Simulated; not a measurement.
# CdRb2F6, a composed functional: a self-consistent calculation at fixed positions

Program: an electronic-structure code (development build), plane waves with its own PAW datasets. The cell is a known structure type with other elements put in, at an estimated volume. It was generated, and needn't be a real material.

## Input

Lengths are in Å, energies in eV and positions fractional. Keys for the starting density, mixing and convergence are left out.

```yaml
crystal:
  lattice:
    - [0.0, 4.362867, 4.362867]
    - [4.362867, 0.0, 4.362867]
    - [4.362867, 4.362867, 0.0]
  atoms:
    - { symbol: Cd, position: [0.0, 0.0, 0.0] }
    - { symbol: Rb, position: [0.25, 0.25, 0.25] }
    - { symbol: Rb, position: [0.75, 0.75, 0.75] }
    - { symbol: F, position: [0.798, 0.202, 0.202] }
    - { symbol: F, position: [0.202, 0.798, 0.202] }
    - { symbol: F, position: [0.202, 0.798, 0.798] }
    - { symbol: F, position: [0.798, 0.202, 0.798] }
    - { symbol: F, position: [0.202, 0.202, 0.798] }
    - { symbol: F, position: [0.798, 0.798, 0.202] }
kpoints:
  mp_grid: { grid: [2, 2, 2], shift: [0, 0, 0] }
magnetization:
  spin_polarized: false
scf:
  occupations: { method: fermi_dirac }
hamiltonian:
  pseudopotentials: { kind: paw }
  xc: { preset: r2scan0, exx: 0.209 }
basis:
  ecutwfc: 500
```

## Result

The hybrid ran on the mesh above. Its free energy and density were then corrected to a 4×4×4 mesh, by adding the change that an r2SCAN run showed between the two meshes.

- Free energy: -19674.5099 eV per cell, -2186.0567 eV per atom (its zero depends on the PAW datasets)
- Valence electrons: 80
- k-points at the start of the run: 3
- Spin: not polarised

Electrons near each atom are the smooth valence density's integral over a sphere (radii in Å: Cd 1.40, Rb 1.40, F 0.96). The spheres may overlap, only waves up to 11 Å⁻¹ are summed, and the values aren't ionic charges.

| Atom | Electrons |
|---|---|
| Cd 1 | 22.13 |
| Rb 2 | 7.44 |
| Rb 3 | 7.44 |
| F 4 | 6.85 |
| F 5 | 6.85 |
| F 6 | 6.85 |
| F 7 | 6.85 |
| F 8 | 6.85 |
| F 9 | 6.85 |

Long-wave Fourier components of the smooth valence density, as its integral over the cell times exp(-iG·r), in electrons:

| h k l | d, Å | Re | Im |
|---|---|---|---|
| 0 0 1 | 5.038 | 28.3 | 0.00 |
| 0 1 0 | 5.038 | 28.3 | 0.00 |
| 1 0 0 | 5.038 | 28.3 | 0.00 |
| 1 1 1 | 5.038 | 28.3 | 0.00 |
| 0 1 1 | 4.363 | 19.0 | 0.00 |
| 1 0 1 | 4.363 | 19.0 | 0.00 |
| 1 1 0 | 4.363 | 19.0 | 0.00 |
| 0 1 -1 | 3.085 | 14.9 | 0.00 |
| 1 0 -1 | 3.085 | 14.9 | 0.00 |
| 1 1 2 | 3.085 | 14.9 | 0.00 |
| 1 2 1 | 3.085 | 14.9 | 0.00 |
| 1 -1 0 | 3.085 | 14.9 | 0.00 |
| 2 1 1 | 3.085 | 14.9 | 0.00 |
| 1 1 -1 | 2.631 | 10.1 | 0.00 |

This state isn't known to be the ground state.
